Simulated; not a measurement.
# InGaTe3, BLYP: a self-consistent calculation at fixed positions

Program: an electronic-structure code (development build), plane waves with its own PAW datasets. The cell is a known structure type with other elements put in, at an estimated volume, with no exact symmetry. It was generated, and needn't be a real material.

## Input

Lengths are in Å, energies in eV and positions fractional. Keys for the starting density, mixing and convergence are left out.

```yaml
crystal:
  lattice:
    - [3.26515162, 6.07200405, -0.32015377]
    - [-3.44931674, 6.17833161, -0.1191967]
    - [-0.20264182, -0.25578428, 7.011231]
  atoms:
    - { symbol: In, position: [0.334242, 0.354733, 0.49979] }
    - { symbol: Ga, position: [0.0028, 0.030891, 0.34272] }
    - { symbol: Te, position: [0.006851, 0.645235, 0.256314] }
    - { symbol: Te, position: [0.350924, 0.983656, 0.234147] }
    - { symbol: Te, position: [0.646103, 0.347504, 0.216903] }
kpoints:
  mp_grid: { grid: [3, 3, 3], shift: [0.0, 0.5, 0.5] }
magnetization:
  spin_polarized: false
scf:
  occupations: { method: fermi_dirac }
  lower_state_search: "off"
hamiltonian:
  pseudopotentials: { kind: paw }
  xc: blyp
basis:
  ecutwfc: 420
```

## Result

- Free energy: -30397.4592 eV per cell, -6079.4918 eV per atom (its zero depends on the PAW datasets)
- Energy extrapolated to zero smearing: -30397.3664 eV per cell
- Valence electrons: 74
- k-points at the start of the run: 14
- Spin: not polarised

Electrons near each atom are the smooth valence density's integral over a sphere (radii in Å: In 1.40, Ga 1.40, Te 1.40). The spheres may overlap, only waves up to 11 Å⁻¹ are summed, and the values aren't ionic charges.

| Atom | Electrons |
|---|---|
| In 1 | 11.42 |
| Ga 2 | 12.15 |
| Te 3 | 14.10 |
| Te 4 | 14.08 |
| Te 5 | 14.11 |

Long-wave Fourier components of the smooth valence density, as its integral over the cell times exp(-iG·r), in electrons:

| h k l | d, Å | Re | Im |
|---|---|---|---|
| 0 0 1 | 6.988 | -14.2 | -52.4 |
| 1 1 0 | 6.110 | 5.97 | 7.75 |
| 0 1 0 | 5.963 | 1.97 | -9.87 |
| 1 0 0 | 5.794 | 3.18 | -10.3 |
| 1 1 -1 | 4.778 | 2.19 | -1.85 |
| 1 0 -1 | 4.665 | -2.60 | 16.6 |
| 0 1 1 | 4.577 | -0.24 | 0.02 |
| 0 1 -1 | 4.497 | 0.92 | 13.1 |
| 1 1 1 | 4.441 | -1.77 | -16.7 |
| 1 0 1 | 4.281 | -4.51 | 2.71 |
| 1 2 0 | 3.535 | 3.91 | -35.1 |
| 0 0 2 | 3.494 | -26.0 | 3.67 |
| 2 1 0 | 3.430 | 1.25 | 23.1 |
| 1 -1 0 | 3.352 | 0.92 | -22.6 |

This state isn't known to be the ground state.
